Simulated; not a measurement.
# Sc2Ca4, a composed functional: a self-consistent calculation at fixed positions

Program: an electronic-structure code (development build), plane waves with its own PAW datasets. The cell is a known structure type with other elements put in, at an estimated volume. It was generated, and needn't be a real material.

## Input

Lengths are in Å, energies in eV and positions fractional. Keys for the starting density, mixing and convergence are left out.

```yaml
crystal:
  lattice:
    - [0.0, 4.345891, 4.345891]
    - [4.345891, 0.0, 4.345891]
    - [4.345891, 4.345891, 0.0]
  atoms:
    - { symbol: Sc, position: [0.0, 0.0, 0.0] }
    - { symbol: Sc, position: [0.25, 0.25, 0.25] }
    - { symbol: Ca, position: [0.625, 0.625, 0.625] }
    - { symbol: Ca, position: [0.125, 0.625, 0.625] }
    - { symbol: Ca, position: [0.625, 0.625, 0.125] }
    - { symbol: Ca, position: [0.625, 0.125, 0.625] }
kpoints:
  mp_grid: { grid: [2, 2, 2], shift: [0, 0, 0] }
magnetization:
  spin_polarized: false
scf:
  occupations: { method: fermi_dirac }
hamiltonian:
  pseudopotentials: { kind: paw }
  xc:
    exchange: pbe
    correlation: pbe
    exx: [{ coeff: 0.234, omega: 0.814 }, { coeff: 0.137 }]
basis:
  ecutwfc: 420
```

## Result

The hybrid ran on the mesh above. Its free energy and density were then corrected to a 4×4×4 mesh, by adding the change that a PBE run showed between the two meshes.

- Free energy: -11538.0509 eV per cell, -1923.0085 eV per atom (its zero depends on the PAW datasets)
- Valence electrons: 62
- k-points at the start of the run: 3
- Spin: not polarised

Electrons near each atom are the smooth valence density's integral over a sphere (radii in Å: Sc 1.40, Ca 1.40). The spheres may overlap, only waves up to 11 Å⁻¹ are summed, and the values aren't ionic charges.

| Atom | Electrons |
|---|---|
| Sc 1 | 9.18 |
| Sc 2 | 9.18 |
| Ca 3 | 8.63 |
| Ca 4 | 8.63 |
| Ca 5 | 8.63 |
| Ca 6 | 8.63 |

Long-wave Fourier components of the smooth valence density, as its integral over the cell times exp(-iG·r), in electrons:

| h k l | d, Å | Re | Im |
|---|---|---|---|
| 0 0 1 | 5.018 | -2.28 | 2.28 |
| 0 1 0 | 5.018 | -2.28 | 2.28 |
| 1 0 0 | 5.018 | -2.28 | 2.28 |
| 1 1 1 | 5.018 | -2.28 | -2.28 |
| 0 1 -1 | 3.073 | 12.5 | 0.00 |
| 1 0 -1 | 3.073 | 12.5 | 0.00 |
| 1 1 2 | 3.073 | 12.5 | 0.00 |
| 1 2 1 | 3.073 | 12.5 | 0.00 |
| 1 -1 0 | 3.073 | 12.5 | 0.00 |
| 2 1 1 | 3.073 | 12.5 | 0.00 |
| 0 1 2 | 2.621 | 12.4 | 12.4 |
| 0 2 1 | 2.621 | 12.4 | 12.4 |
| 1 0 2 | 2.621 | 12.4 | 12.4 |
| 1 2 2 | 2.621 | 12.4 | -12.4 |

This state isn't known to be the ground state.
